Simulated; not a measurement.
# In4Sc4Cd2Sb4O12, PBE: a self-consistent calculation at fixed positions

Program: an electronic-structure code (development build), plane waves with its own PAW datasets. The cell is a stack of two films. It was generated, and needn't be a real material.

## Input

Lengths are in Å, energies in eV and positions fractional. Keys for the starting density, mixing and convergence are left out.

```yaml
crystal:
  lattice:
    - [5.159605, -0.238262, 0.121754]
    - [-0.237351, 5.26416, -0.021039]
    - [0.340734, -0.059106, 14.705947]
  atoms:
    - { symbol: In, position: [0.26102, 0.14778, 0.125315] }
    - { symbol: In, position: [0.734719, 0.943456, 0.254368] }
    - { symbol: In, position: [0.546884, 0.673318, 0.070363] }
    - { symbol: In, position: [0.039902, 0.499011, 0.348483] }
    - { symbol: Sc, position: [0.570686, 0.47604, 0.279017] }
    - { symbol: Sc, position: [0.027988, 0.614604, 0.146207] }
    - { symbol: Sc, position: [0.178686, 0.972245, 0.368724] }
    - { symbol: Sc, position: [0.746138, 0.137433, 0.070432] }
    - { symbol: Cd, position: [0.312385, 0.779674, 0.573806] }
    - { symbol: Cd, position: [0.286624, 0.29495, 0.821238] }
    - { symbol: Sb, position: [0.763908, 0.298323, 0.498277] }
    - { symbol: Sb, position: [0.782108, 0.774908, 0.743148] }
    - { symbol: Sb, position: [0.762298, 0.249334, 0.664703] }
    - { symbol: Sb, position: [0.767337, 0.778846, 0.917728] }
    - { symbol: O, position: [0.571021, 0.398749, 0.571652] }
    - { symbol: O, position: [0.541844, 0.914965, 0.847808] }
    - { symbol: O, position: [0.568604, 0.974375, 0.474583] }
    - { symbol: O, position: [0.547197, 0.442208, 0.745452] }
    - { symbol: O, position: [0.534195, 0.943487, 0.66643] }
    - { symbol: O, position: [0.549995, 0.516672, 0.91537] }
    - { symbol: O, position: [0.993879, 0.570989, 0.670294] }
    - { symbol: O, position: [0.000893, 0.07733, 0.935627] }
    - { symbol: O, position: [0.977923, 0.159973, 0.572566] }
    - { symbol: O, position: [0.940086, 0.663366, 0.839034] }
    - { symbol: O, position: [0.979426, 0.575612, 0.486326] }
    - { symbol: O, position: [0.971088, 0.132742, 0.752657] }
kpoints:
  mp_grid: { grid: [4, 4, 2], shift: [0.0, 0.5, 0.5] }
magnetization:
  spin_polarized: false
scf:
  occupations: { method: fermi_dirac }
  lower_state_search: "off"
hamiltonian:
  pseudopotentials: { kind: paw }
  xc: pbe
basis:
  ecutwfc: 420
```

## Result

- Free energy: -80160.4275 eV per cell, -3083.0934 eV per atom (its zero depends on the PAW datasets)
- Energy extrapolated to zero smearing: -80160.2842 eV per cell
- Valence electrons: 268
- k-points at the start of the run: 16
- Spin: not polarised

Electrons near each atom are the smooth valence density's integral over a sphere (radii in Å: In 1.40, Sc 1.40, Cd 1.40, Sb 1.40, O 0.95). The spheres may overlap, only waves up to 11 Å⁻¹ are summed, and the values aren't ionic charges.

| Atom | Electrons |
|---|---|
| In 1 | 11.67 |
| In 2 | 11.72 |
| In 3 | 11.86 |
| In 4 | 11.93 |
| Sc 5 | 9.70 |
| Sc 6 | 9.68 |
| Sc 7 | 9.49 |
| Sc 8 | 9.78 |
| Cd 9 | 18.89 |
| Cd 10 | 19.13 |
| Sb 11 | 16.00 |
| Sb 12 | 14.41 |
| Sb 13 | 15.01 |
| Sb 14 | 16.18 |
| O 15 | 6.22 |
| O 16 | 5.84 |
| O 17 | 5.68 |
| O 18 | 5.95 |
| O 19 | 5.87 |
| O 20 | 5.91 |
| O 21 | 5.83 |
| O 22 | 5.67 |
| O 23 | 6.00 |
| O 24 | 6.27 |
| O 25 | 5.88 |
| O 26 | 5.85 |

Long-wave Fourier components of the smooth valence density, as its integral over the cell times exp(-iG·r), in electrons:

| h k l | d, Å | Re | Im |
|---|---|---|---|
| 0 0 1 | 14.694 | -10.5 | 32.9 |
| 0 0 2 | 7.347 | -11.2 | -10.5 |
| 0 1 0 | 5.248 | -2.23 | 3.67 |
| 1 0 0 | 5.139 | -0.90 | 33.9 |
| 0 1 -1 | 4.949 | 1.51 | 8.29 |
| 0 1 1 | 4.934 | 8.63 | 7.54 |
| 1 0 1 | 4.923 | -19.2 | -2.68 |
| 0 0 3 | 4.898 | -16.9 | 1.96 |
| 1 0 -1 | 4.783 | 2.74 | 10.1 |
| 1 0 2 | 4.306 | -0.35 | 8.90 |
| 0 1 -2 | 4.280 | 8.13 | 10.3 |
| 0 1 2 | 4.261 | 1.64 | -1.57 |
| 1 0 -2 | 4.123 | -9.40 | -12.0 |
| 1 -1 0 | 3.851 | 2.40 | 5.63 |

This state isn't known to be the ground state.
